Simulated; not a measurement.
# Zn2P2Ca, a composed functional: a self-consistent calculation at fixed positions

Program: an electronic-structure code (development build), plane waves with its own PAW datasets. The cell matches entry 7221217 of the Crystallography Open Database, at 1.029 times its volume per atom.

## Input

Lengths are in Å, energies in eV and positions fractional. Keys for the starting density, mixing and convergence are left out.

```yaml
crystal:
  lattice:
    - [2.03821, 3.530282, 0.0]
    - [-2.03821, 3.530282, 0.0]
    - [0.0, 0.0, 6.90104]
  atoms:
    - { symbol: Zn, position: [0.3333, 0.3334, 0.6318] }
    - { symbol: Zn, position: [0.6667, 0.6666, 0.3682] }
    - { symbol: P, position: [0.3333, 0.3334, 0.2606] }
    - { symbol: P, position: [0.6667, 0.6666, 0.7394] }
    - { symbol: Ca, position: [0.0, 0.0, 0.0] }
kpoints:
  mp_grid: { grid: [3, 3, 2], shift: [0, 0, 0] }
magnetization:
  spin_polarized: false
scf:
  occupations: { method: fermi_dirac }
hamiltonian:
  pseudopotentials: { kind: paw }
  xc:
    exchange: pbe
    correlation: pbe
    exx: { coeff: 0.39, omega: 0.317 }
basis:
  ecutwfc: 420
```

## Result

The hybrid ran on the mesh above. Its free energy and density were then corrected to a 5×5×3 mesh, by adding the change that a PBE run showed between the two meshes.

- Free energy: -9972.8310 eV per cell, -1994.5662 eV per atom (its zero depends on the PAW datasets)
- Valence electrons: 44
- k-points at the start of the run: 8
- Spin: not polarised

Electrons near each atom are the smooth valence density's integral over a sphere (radii in Å: Zn 1.40, P 1.39, Ca 1.40). The spheres may overlap, only waves up to 11 Å⁻¹ are summed, and the values aren't ionic charges.

| Atom | Electrons |
|---|---|
| Zn 1 | 11.29 |
| Zn 2 | 11.29 |
| P 3 | 4.67 |
| P 4 | 4.67 |
| Ca 5 | 8.40 |

Long-wave Fourier components of the smooth valence density, as its integral over the cell times exp(-iG·r), in electrons:

| h k l | d, Å | Re | Im |
|---|---|---|---|
| 0 0 1 | 6.901 | -6.87 | 0.00 |
| 0 1 0 | 3.530 | -5.35 | 0.00 |
| 1 0 0 | 3.530 | -5.33 | 0.00 |
| 1 1 0 | 3.530 | -5.33 | 0.00 |
| 0 0 2 | 3.450 | -0.13 | 0.00 |
| 0 1 1 | 3.143 | 19.3 | 0.00 |
| 0 1 -1 | 3.143 | 4.22 | 0.00 |
| 1 0 1 | 3.143 | 19.3 | 0.00 |
| 1 0 -1 | 3.143 | 4.21 | 0.00 |
| 1 1 1 | 3.143 | 4.21 | 0.00 |
| 1 1 -1 | 3.143 | 19.3 | 0.00 |
| 0 1 2 | 2.468 | -6.44 | 0.00 |
| 0 1 -2 | 2.468 | 19.1 | 0.00 |
| 1 0 2 | 2.468 | -6.45 | 0.00 |

This state isn't known to be the ground state.
